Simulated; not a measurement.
# H2Se4Ge, PBE: a self-consistent calculation at fixed positions

Program: an electronic-structure code (development build), plane waves with its own PAW datasets. The cell is a known structure type with other elements put in, then strained and with its atoms displaced. It was generated, and needn't be a real material.

## Input

Lengths are in Å, energies in eV and positions fractional. Keys for the starting density, mixing and convergence are left out.

```yaml
crystal:
  lattice:
    - [0.027313, 5.252412, -0.05675]
    - [5.304327, 0.027313, 0.140095]
    - [2.525688, 2.696627, -4.98403]
  atoms:
    - { symbol: H, position: [0.502162, 0.48748, 0.022275] }
    - { symbol: H, position: [0.266168, 0.749548, 0.479786] }
    - { symbol: Se, position: [0.885622, 0.298843, 0.779965] }
    - { symbol: Se, position: [0.678775, 0.630746, 0.210198] }
    - { symbol: Se, position: [0.337582, 0.90847, 0.794321] }
    - { symbol: Se, position: [0.112983, 0.130613, 0.213432] }
    - { symbol: Ge, position: [0.756967, 0.247694, 0.482346] }
kpoints:
  mp_grid: { grid: [4, 4, 4], shift: [0.0, 0.5, 0.0] }
magnetization:
  spin_polarized: false
scf:
  occupations: { method: fermi_dirac }
  lower_state_search: "off"
hamiltonian:
  pseudopotentials: { kind: paw }
  xc: pbe
basis:
  ecutwfc: 420
```

## Result

- Free energy: -26199.1735 eV per cell, -3742.7391 eV per atom (its zero depends on the PAW datasets)
- Energy extrapolated to zero smearing: -26199.0936 eV per cell
- Valence electrons: 80
- k-points at the start of the run: 32
- Spin: not polarised

Electrons near each atom are the smooth valence density's integral over a sphere (radii in Å: H 0.66, Se 1.40, Ge 1.40). The spheres may overlap, only waves up to 11 Å⁻¹ are summed, and the values aren't ionic charges.

| Atom | Electrons |
|---|---|
| H 1 | 0.45 |
| H 2 | 0.41 |
| Se 3 | 14.83 |
| Se 4 | 14.90 |
| Se 5 | 14.84 |
| Se 6 | 15.01 |
| Ge 7 | 13.54 |

Long-wave Fourier components of the smooth valence density, as its integral over the cell times exp(-iG·r), in electrons:

| h k l | d, Å | Re | Im |
|---|---|---|---|
| 0 0 1 | 5.019 | 0.96 | -1.52 |
| 0 1 0 | 4.795 | 6.63 | -16.5 |
| 1 0 1 | 4.697 | 6.32 | -12.3 |
| 1 0 0 | 4.611 | 7.05 | 11.5 |
| 0 1 1 | 4.584 | 5.45 | 17.2 |
| 1 1 1 | 3.751 | -10.8 | -3.05 |
| 1 -1 0 | 3.709 | -8.28 | -0.56 |
| 1 -1 1 | 3.063 | 8.46 | -39.9 |
| 1 1 0 | 3.037 | 11.9 | -42.3 |
| 1 1 2 | 2.973 | 9.07 | 42.0 |
| 1 -1 -1 | 2.909 | 13.9 | 35.9 |
| 0 1 -1 | 2.901 | -2.33 | 3.18 |
| 1 0 2 | 2.851 | -4.25 | 6.44 |
| 1 0 -1 | 2.794 | -5.45 | -8.13 |

This state isn't known to be the ground state.
